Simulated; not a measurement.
# La2Pd2Ge2, r2SCAN: a self-consistent calculation at fixed positions

Program: an electronic-structure code (development build), plane waves with its own PAW datasets. The cell is a known structure type with other elements put in, at an estimated volume. It was generated, and needn't be a real material.

## Input

Lengths are in Å, energies in eV and positions fractional. Keys for the starting density, mixing and convergence are left out.

```yaml
crystal:
  lattice:
    - [4.390959, 0.0, 0.0]
    - [-2.195479, 3.802686, 0.0]
    - [0.0, 0.0, 8.030573]
  atoms:
    - { symbol: La, position: [0.0, 0.0, 0.0096] }
    - { symbol: La, position: [0.0, 0.0, 0.5096] }
    - { symbol: Pd, position: [0.3333, 0.6667, 0.25] }
    - { symbol: Pd, position: [0.6666, 0.3333, 0.75] }
    - { symbol: Ge, position: [0.3333, 0.6667, 0.7773] }
    - { symbol: Ge, position: [0.6666, 0.3333, 0.2773] }
kpoints:
  mp_grid: { grid: [5, 5, 3], shift: [0.0, 0.0, 0.0] }
magnetization:
  spin_polarized: false
scf:
  occupations: { method: gaussian, width: 0.1366 }
  lower_state_search: "off"
hamiltonian:
  pseudopotentials: { kind: paw }
  xc: r2scan
basis:
  ecutwfc: 500
```

## Result

- Free energy: -35112.4660 eV per cell, -5852.0777 eV per atom (its zero depends on the PAW datasets)
- Energy extrapolated to zero smearing: -35112.4296 eV per cell
- Valence electrons: 86
- k-points at the start of the run: 24
- Spin: not polarised

Electrons near each atom are the smooth valence density's integral over a sphere (radii in Å: La 1.40, Pd 1.40, Ge 1.40). The spheres may overlap, only waves up to 11 Å⁻¹ are summed, and the values aren't ionic charges.

| Atom | Electrons |
|---|---|
| La 1 | 8.19 |
| La 2 | 8.19 |
| Pd 3 | 17.46 |
| Pd 4 | 17.46 |
| Ge 5 | 13.18 |
| Ge 6 | 13.18 |

Long-wave Fourier components of the smooth valence density, as the integral over the cell of the density times exp(-iG·r), in electrons:

| h k l | d, Å | Re | Im |
|---|---|---|---|
| 0 0 2 | 4.015 | -37.3 | 6.14 |
| 0 1 0 | 3.803 | -13.5 | 0.00 |
| 1 -1 0 | 3.803 | -13.5 | -0.01 |
| 1 0 0 | 3.803 | -13.5 | -0.01 |
| 0 1 1 | 3.437 | 4.44 | 3.13 |
| 0 1 -1 | 3.437 | -4.44 | 3.13 |
| 1 -1 1 | 3.437 | 4.44 | 3.13 |
| 1 -1 -1 | 3.437 | -4.44 | 3.13 |
| 1 0 1 | 3.437 | -4.44 | -3.13 |
| 1 0 -1 | 3.437 | 4.44 | -3.13 |
| 0 1 2 | 2.761 | 26.3 | -3.94 |
| 0 1 -2 | 2.761 | 26.3 | 3.94 |
| 1 -1 2 | 2.761 | 26.3 | -3.93 |
| 1 -1 -2 | 2.761 | 26.3 | 3.95 |

This state isn't known to be the ground state.
